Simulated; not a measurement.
# La4CuBrO8, a composed functional: a self-consistent calculation at fixed positions

Program: an electronic-structure code (development build), plane waves with its own PAW datasets. The cell is a known structure type with other elements put in, at an estimated volume. It was generated, and needn't be a real material.

## Input

Lengths are in Å, energies in eV and positions fractional. Keys for the starting density, mixing and convergence are left out.

```yaml
crystal:
  lattice:
    - [-5.391057, 0.0, 0.0]
    - [0.0, -5.390339, 0.0]
    - [0.0, 2.695169, 6.751474]
  atoms:
    - { symbol: La, position: [0.0, 0.3622, 0.7244] }
    - { symbol: La, position: [0.0, 0.6378, 0.2756] }
    - { symbol: La, position: [0.5, 0.8622, 0.7244] }
    - { symbol: La, position: [0.5, 0.1378, 0.2756] }
    - { symbol: Cu, position: [0.0, 0.0, 0.0] }
    - { symbol: Br, position: [0.5, 0.5, 0.0] }
    - { symbol: O, position: [0.752, 0.767, 0.0] }
    - { symbol: O, position: [0.248, 0.233, 0.0] }
    - { symbol: O, position: [0.752, 0.233, 0.0] }
    - { symbol: O, position: [0.248, 0.767, 0.0] }
    - { symbol: O, position: [0.0, 0.1808, 0.3616] }
    - { symbol: O, position: [0.0, 0.8192, 0.6384] }
    - { symbol: O, position: [0.5, 0.6808, 0.3616] }
    - { symbol: O, position: [0.5, 0.3192, 0.6384] }
kpoints:
  mp_grid: { grid: [4, 4, 3], shift: [0.0, 0.5, 0.5] }
magnetization:
  spin_polarized: false
scf:
  occupations: { method: fermi_dirac }
  lower_state_search: "off"
hamiltonian:
  pseudopotentials: { kind: paw }
  xc: { exchange: r2scan, correlation: pbe }
basis:
  ecutwfc: 500
```

## Result

- Free energy: -39039.7799 eV per cell, -2788.5557 eV per atom (its zero depends on the PAW datasets)
- Energy extrapolated to zero smearing: -39039.7625 eV per cell
- Valence electrons: 118
- k-points at the start of the run: 18
- Spin: not polarised

Electrons near each atom are the smooth valence density's integral over a sphere (radii in Å: La 1.40, Cu 1.40, Br 1.40, O 0.95). The spheres may overlap, only waves up to 11 Å⁻¹ are summed, and the values aren't ionic charges.

| Atom | Electrons |
|---|---|
| La 1 | 8.09 |
| La 2 | 8.09 |
| La 3 | 8.13 |
| La 4 | 8.13 |
| Cu 5 | 20.07 |
| Br 6 | 6.83 |
| O 7 | 5.79 |
| O 8 | 5.79 |
| O 9 | 5.79 |
| O 10 | 5.79 |
| O 11 | 5.64 |
| O 12 | 5.64 |
| O 13 | 5.66 |
| O 14 | 5.66 |

Long-wave Fourier components of the smooth valence density, as its integral over the cell times exp(-iG·r), in electrons:

| h k l | d, Å | Re | Im |
|---|---|---|---|
| 0 0 1 | 6.752 | 26.0 | 0.00 |
| 1 0 0 | 5.391 | 12.3 | 0.00 |
| 0 1 0 | 5.006 | 14.5 | 0.00 |
| 0 1 -1 | 5.006 | 14.5 | 0.00 |
| 1 0 1 | 4.213 | 12.4 | 0.00 |
| 1 0 -1 | 4.213 | 12.4 | 0.00 |
| 1 1 0 | 3.668 | 14.2 | 0.00 |
| 1 1 -1 | 3.668 | 14.2 | 0.00 |
| 1 -1 0 | 3.668 | 14.2 | 0.00 |
| 1 -1 1 | 3.668 | 14.2 | 0.00 |
| 0 1 1 | 3.455 | 14.1 | 0.00 |
| 0 1 -2 | 3.455 | 14.1 | 0.00 |
| 0 0 2 | 3.376 | 16.4 | 0.00 |
| 1 1 1 | 2.909 | 12.5 | 0.00 |

This state isn't known to be the ground state.
